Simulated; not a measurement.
# Pb2CoTeO6, r2SCAN: a self-consistent calculation at fixed positions

Program: an electronic-structure code (development build), plane waves with its own PAW datasets. The cell is strained, with displaced atoms. It was generated, and needn't be a real material.

## Input

Lengths are in Å, energies in eV and positions fractional. Keys for the starting density, mixing and convergence are left out.

```yaml
crystal:
  lattice:
    - [-2.812813, 2.81493, 4.042675]
    - [2.746487, -2.749956, 3.949805]
    - [2.890144, 2.827287, -3.996718]
  atoms:
    - { symbol: Pb, position: [0.203588, 0.701675, 0.443813] }
    - { symbol: Pb, position: [0.766038, 0.273729, 0.534761] }
    - { symbol: Co, position: [0.00058, 0.016625, 0.02331] }
    - { symbol: Te, position: [0.5017, 0.519569, 0.01376] }
    - { symbol: O, position: [0.228584, 0.281836, 0.497112] }
    - { symbol: O, position: [0.277442, 0.725044, 0.997911] }
    - { symbol: O, position: [0.694096, 0.743278, 0.454416] }
    - { symbol: O, position: [0.721915, 0.243682, 0.994073] }
    - { symbol: O, position: [0.237466, 0.269188, 0.99716] }
    - { symbol: O, position: [0.704153, 0.707587, 0.953935] }
kpoints:
  mp_grid: { grid: [4, 4, 5], shift: [0.5, 0.0, 0.0] }
magnetization:
  spin_polarized: false
scf:
  occupations: { method: fermi_dirac }
  lower_state_search: "off"
hamiltonian:
  pseudopotentials: { kind: paw }
  xc: r2scan
basis:
  ecutwfc: 500
```

## Result

- Free energy: -39372.6598 eV per cell, -3937.2660 eV per atom (its zero depends on the PAW datasets)
- Energy extrapolated to zero smearing: -39372.6219 eV per cell
- Valence electrons: 97
- k-points at the start of the run: 40
- Spin: not polarised

Electrons near each atom are the smooth valence density's integral over a sphere (radii in Å: Pb 1.40, Co 1.39, Te 1.40, O 0.95). The spheres may overlap, only waves up to 11 Å⁻¹ are summed, and the values aren't ionic charges.

| Atom | Electrons |
|---|---|
| Pb 1 | 11.81 |
| Pb 2 | 11.75 |
| Co 3 | 16.58 |
| Te 4 | 16.11 |
| O 5 | 5.71 |
| O 6 | 5.97 |
| O 7 | 5.84 |
| O 8 | 5.74 |
| O 9 | 5.73 |
| O 10 | 5.83 |

Long-wave Fourier components of the smooth valence density, as its integral over the cell times exp(-iG·r), in electrons:

| h k l | d, Å | Re | Im |
|---|---|---|---|
| 1 0 0 | 4.644 | 2.40 | -0.10 |
| 1 0 -1 | 4.642 | 2.56 | 1.25 |
| 0 1 -1 | 4.572 | -0.14 | 1.06 |
| 0 1 0 | 4.569 | -5.90 | -0.54 |
| 0 0 1 | 4.042 | 17.3 | -3.99 |
| 1 1 -1 | 3.995 | 17.0 | -2.10 |
| 1 -1 0 | 3.932 | 16.2 | 7.62 |
| 1 1 -2 | 2.842 | 25.8 | 5.21 |
| 1 1 0 | 2.841 | 25.6 | -2.97 |
| 2 0 -1 | 2.836 | 26.0 | 5.19 |
| 1 -1 1 | 2.820 | 26.4 | -0.23 |
| 1 -1 -1 | 2.817 | 25.0 | 3.30 |
| 0 2 -1 | 2.770 | 25.3 | -5.00 |
| 1 0 1 | 2.435 | -3.33 | -1.78 |

This state isn't known to be the ground state.
